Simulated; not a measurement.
# Ti2Cl4, PBE +U: a self-consistent calculation at fixed positions

Program: an electronic-structure code (development build), plane waves with its own PAW datasets. The cell is a known structure type with other elements put in, at an estimated volume. It was generated, and needn't be a real material.

## Input

Lengths are in Å, energies in eV and positions fractional. Keys for the starting density, mixing and convergence are left out.

```yaml
crystal:
  lattice:
    - [6.15551288, 0.0, 0.0]
    - [0.0, 6.15551288, 0.0]
    - [0.0, 0.0, 4.04633671]
  atoms:
    - { symbol: Ti, position: [0.0, 0.0, 0.0], spin: 1.0 }
    - { symbol: Ti, position: [0.5, 0.5, 0.5], spin: 1.0 }
    - { symbol: Cl, position: [0.304, 0.304, 0.0] }
    - { symbol: Cl, position: [0.696, 0.696, 0.0] }
    - { symbol: Cl, position: [0.804, 0.196, 0.5] }
    - { symbol: Cl, position: [0.196, 0.804, 0.5] }
kpoints:
  mp_grid: { grid: [3, 3, 5], shift: [0.5, 0.5, 0.5] }
magnetization:
  spin_polarized: true
scf:
  occupations: { method: fermi_dirac }
hamiltonian:
  pseudopotentials: { kind: paw }
  xc: pbe
  hubbard:
    sites: [{ species: Ti, l: d, u_eff: 1.51 }]
    projectors: all-electron-ortho-atomic
basis:
  ecutwfc: 420
```

## Result

- Free energy: -9324.0033 eV per cell, -1554.0005 eV per atom (its zero depends on the PAW datasets)
- Energy extrapolated to zero smearing: -9324.0029 eV per cell
- Valence electrons: 52
- k-points at the start of the run: 9
- Spin: collinear
- Total spin moment of the cell: about 4.0 μB

Electrons near each atom are the smooth valence density's integral over a sphere (radii in Å: Ti 1.40, Cl 1.28). The spheres may overlap, only waves up to 11 Å⁻¹ are summed, and the values aren't ionic charges. The spin moments are the program's own, from other spheres that don't overlap.

| Atom | Electrons | Spin moment, μB |
|---|---|---|
| Ti 1 | 10.54 | 1.62 |
| Ti 2 | 10.54 | 1.62 |
| Cl 3 | 6.25 | -0.01 |
| Cl 4 | 6.25 | -0.01 |
| Cl 5 | 6.25 | -0.01 |
| Cl 6 | 6.25 | -0.01 |

Long-wave Fourier components of the smooth valence density, as its integral over the cell times exp(-iG·r), in electrons:

| h k l | d, Å | Re | Im |
|---|---|---|---|
| 1 1 0 | 4.353 | 20.3 | 0.00 |
| 1 -1 0 | 4.353 | 20.3 | 0.00 |
| 0 1 1 | 3.381 | 10.3 | 0.00 |
| 0 1 -1 | 3.381 | 10.3 | 0.00 |
| 1 0 1 | 3.381 | 10.3 | 0.00 |
| 1 0 -1 | 3.381 | 10.3 | 0.00 |
| 0 2 0 | 3.078 | 3.65 | 0.00 |
| 2 0 0 | 3.078 | 3.65 | 0.00 |
| 1 1 1 | 2.964 | -12.3 | 0.00 |
| 1 1 -1 | 2.964 | -12.3 | 0.00 |
| 1 -1 1 | 2.964 | 12.3 | 0.00 |
| 1 -1 -1 | 2.964 | 12.3 | 0.00 |
| 1 2 0 | 2.753 | 7.30 | 0.00 |
| 1 -2 0 | 2.753 | -7.30 | 0.00 |

This state isn't known to be the ground state.
